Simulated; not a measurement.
# PdLi2Pt2, PBE: a self-consistent calculation at fixed positions

Program: an electronic-structure code (development build), plane waves with its own PAW datasets. The cell is a known structure type with other elements put in, at an estimated volume. It was generated, and needn't be a real material.

## Input

Lengths are in Å, energies in eV and positions fractional. Keys for the starting density, mixing and convergence are left out.

```yaml
crystal:
  lattice:
    - [0.0, 3.301694, 0.0]
    - [4.150701, 0.0, 0.0]
    - [2.07535, 1.650847, -5.190595]
  atoms:
    - { symbol: Pd, position: [0.0, 0.0, 0.0] }
    - { symbol: Li, position: [0.265, 0.265, 0.47] }
    - { symbol: Li, position: [0.735, 0.735, 0.53] }
    - { symbol: Pt, position: [0.643, 0.143, 0.714] }
    - { symbol: Pt, position: [0.357, 0.857, 0.286] }
kpoints:
  mp_grid: { grid: [6, 5, 4], shift: [0.5, 0.0, 0.5] }
magnetization:
  spin_polarized: false
scf:
  occupations: { method: methfessel_paxton, width: 0.0375 }
  lower_state_search: "off"
hamiltonian:
  pseudopotentials: { kind: paw }
  xc: pbe
basis:
  ecutwfc: 420
```

## Result

- Free energy: -32421.0667 eV per cell, -6484.2133 eV per atom (its zero depends on the PAW datasets)
- Energy extrapolated to zero smearing: -32421.0666 eV per cell
- Valence electrons: 60
- k-points at the start of the run: 60
- Spin: not polarised

Electrons near each atom are the smooth valence density's integral over a sphere (radii in Å: Pd 1.40, Li 1.40, Pt 1.40). The spheres may overlap, only waves up to 11 Å⁻¹ are summed, and the values aren't ionic charges.

| Atom | Electrons |
|---|---|
| Pd 1 | 18.53 |
| Li 2 | 4.74 |
| Li 3 | 4.74 |
| Pt 4 | 17.63 |
| Pt 5 | 17.63 |

Long-wave Fourier components of the smooth valence density, as its integral over the cell times exp(-iG·r), in electrons:

| h k l | d, Å | Re | Im |
|---|---|---|---|
| 0 0 1 | 5.191 | 3.75 | 0.00 |
| 0 1 1 | 3.854 | 29.5 | 0.00 |
| 0 1 0 | 3.854 | 29.5 | 0.00 |
| 1 0 0 | 3.146 | -2.43 | 0.00 |
| 1 0 1 | 3.146 | -2.44 | 0.00 |
| 0 1 2 | 2.658 | -5.98 | 0.00 |
| 0 1 -1 | 2.658 | -5.98 | 0.00 |
| 0 0 2 | 2.595 | -3.35 | 0.00 |
| 1 1 1 | 2.584 | -5.05 | 0.00 |
| 1 -1 0 | 2.584 | -5.05 | 0.00 |
| 1 0 2 | 2.389 | 25.6 | 0.00 |
| 1 0 -1 | 2.389 | 25.6 | 0.00 |
| 1 1 0 | 2.313 | 9.45 | 0.00 |
| 1 1 2 | 2.313 | 9.46 | 0.00 |

This state isn't known to be the ground state.
